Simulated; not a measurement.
# PdRb2Cl6, a composed functional: a self-consistent calculation at fixed positions

Program: an electronic-structure code (development build), plane waves with its own PAW datasets. The cell is strained, with displaced atoms. It was generated, and needn't be a real material.

## Input

Lengths are in Å, energies in eV and positions fractional. Keys for the starting density, mixing and convergence are left out.

```yaml
crystal:
  lattice:
    - [-0.021705, 4.82219, 4.750124]
    - [4.910108, -0.035455, 4.763874]
    - [4.9857, 4.911532, -0.111047]
  atoms:
    - { symbol: Pd, position: [0.027995, 0.009768, 0.010443] }
    - { symbol: Rb, position: [0.239591, 0.256683, 0.271267] }
    - { symbol: Rb, position: [0.738762, 0.780723, 0.676253] }
    - { symbol: Cl, position: [0.772251, 0.234594, 0.191861] }
    - { symbol: Cl, position: [0.272373, 0.80507, 0.231081] }
    - { symbol: Cl, position: [0.262598, 0.746686, 0.736397] }
    - { symbol: Cl, position: [0.776585, 0.235014, 0.730513] }
    - { symbol: Cl, position: [0.250588, 0.209712, 0.768916] }
    - { symbol: Cl, position: [0.74229, 0.769717, 0.218188] }
kpoints:
  mp_grid: { grid: [2, 2, 2], shift: [0, 0, 0] }
magnetization:
  spin_polarized: false
scf:
  occupations: { method: cold, width: 0.0713 }
hamiltonian:
  pseudopotentials: { kind: paw }
  xc:
    exchange: hjs_pbesol
    correlation: pbesol
    exx: { coeff: 0.209, omega: 0.258 }
basis:
  ecutwfc: 420
```

## Result

The hybrid ran on the mesh above. Its free energy and density were then corrected to a 3×3×3 mesh, by adding the change that a PBEsol run showed between the two meshes.

- Free energy: -19789.7154 eV per cell, -2198.8573 eV per atom (its zero depends on the PAW datasets)
- Valence electrons: 78
- k-points at the start of the run: 8
- Spin: not polarised

Electrons near each atom are the smooth valence density's integral over a sphere (radii in Å: Pd 1.40, Rb 1.40, Cl 1.28). The spheres may overlap, only waves up to 11 Å⁻¹ are summed, and the values aren't ionic charges.

| Atom | Electrons |
|---|---|
| Pd 1 | 17.76 |
| Rb 2 | 7.46 |
| Rb 3 | 7.46 |
| Cl 4 | 6.42 |
| Cl 5 | 6.20 |
| Cl 6 | 6.14 |
| Cl 7 | 6.11 |
| Cl 8 | 6.42 |
| Cl 9 | 6.15 |

Long-wave Fourier components of the smooth valence density, as the integral over the cell of the density times exp(-iG·r), in electrons:

| h k l | d, Å | Re | Im |
|---|---|---|---|
| 0 0 1 | 5.747 | 14.9 | -1.13 |
| 0 1 0 | 5.630 | 21.6 | -1.10 |
| 1 0 0 | 5.607 | 15.4 | -2.72 |
| 1 1 1 | 5.573 | 17.1 | -3.28 |
| 0 1 1 | 4.958 | 13.3 | -4.45 |
| 1 0 1 | 4.883 | 12.9 | -4.15 |
| 1 1 0 | 4.811 | 11.9 | -7.23 |
| 1 1 2 | 3.498 | 12.4 | -3.72 |
| 1 0 -1 | 3.487 | 13.7 | -1.66 |
| 0 1 -1 | 3.472 | 13.8 | -2.06 |
| 1 -1 0 | 3.461 | 13.9 | 1.66 |
| 1 2 1 | 3.419 | 12.5 | -10.0 |
| 2 1 1 | 3.384 | 12.5 | -2.36 |
| 0 1 2 | 3.010 | 12.8 | -2.48 |

This state isn't known to be the ground state.
